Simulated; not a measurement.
# As6Sr2, PBE: a self-consistent calculation at fixed positions

Program: an electronic-structure code (development build), plane waves with its own PAW datasets. The cell is a known structure type with other elements put in, at an estimated volume. It was generated, and needn't be a real material.

## Input

Lengths are in Å, energies in eV and positions fractional. Keys for the starting density, mixing and convergence are left out.

```yaml
crystal:
  lattice:
    - [4.851367, 3.843544, 0.0]
    - [4.851367, -3.843544, 0.0]
    - [2.388324, 0.0, -5.505898]
  atoms:
    - { symbol: As, position: [0.0105, 0.0105, 0.6906] }
    - { symbol: As, position: [0.9895, 0.9895, 0.3094] }
    - { symbol: Sr, position: [0.3382, 0.3382, 0.8523] }
    - { symbol: Sr, position: [0.6618, 0.6618, 0.1477] }
    - { symbol: As, position: [0.3964, 0.8844, 0.6795] }
    - { symbol: As, position: [0.1156, 0.6036, 0.3205] }
    - { symbol: As, position: [0.6036, 0.1156, 0.3205] }
    - { symbol: As, position: [0.8844, 0.3964, 0.6795] }
kpoints:
  mp_grid: { grid: [3, 3, 3], shift: [0.0, 0.0, 0.0] }
magnetization:
  spin_polarized: false
scf:
  occupations: { method: fermi_dirac }
  lower_state_search: "off"
hamiltonian:
  pseudopotentials: { kind: paw }
  xc: pbe
basis:
  ecutwfc: 420
```

## Result

- Free energy: -36229.3011 eV per cell, -4528.6626 eV per atom (its zero depends on the PAW datasets)
- Energy extrapolated to zero smearing: -36229.2799 eV per cell
- Valence electrons: 110
- k-points at the start of the run: 10
- Spin: not polarised

Electrons near each atom are the smooth valence density's integral over a sphere (radii in Å: As 1.40, Sr 1.40). The spheres may overlap, only waves up to 11 Å⁻¹ are summed, and the values aren't ionic charges.

| Atom | Electrons |
|---|---|
| As 1 | 14.31 |
| As 2 | 14.31 |
| Sr 3 | 8.01 |
| Sr 4 | 8.01 |
| As 5 | 14.24 |
| As 6 | 14.24 |
| As 7 | 14.24 |
| As 8 | 14.24 |

Long-wave Fourier components of the smooth valence density, as its integral over the cell times exp(-iG·r), in electrons:

| h k l | d, Å | Re | Im |
|---|---|---|---|
| 1 0 0 | 5.818 | 17.0 | 0.00 |
| 0 1 0 | 5.818 | 17.0 | 0.00 |
| 0 0 1 | 5.506 | -23.0 | 0.00 |
| 0 1 1 | 4.648 | -3.23 | 0.00 |
| 1 0 1 | 4.648 | -3.23 | 0.00 |
| 1 1 0 | 4.451 | 8.98 | 0.00 |
| 1 1 1 | 4.428 | 28.7 | 0.00 |
| 1 -1 0 | 3.844 | -11.4 | 0.00 |
| 1 0 -1 | 3.563 | -18.6 | 0.00 |
| 0 1 -1 | 3.563 | -18.6 | 0.00 |
| 1 -1 1 | 3.152 | 16.1 | 0.00 |
| 1 -1 -1 | 3.152 | 16.1 | 0.00 |
| 1 2 1 | 2.952 | 1.10 | 0.00 |
| 2 1 1 | 2.952 | 1.10 | 0.00 |

This state isn't known to be the ground state.
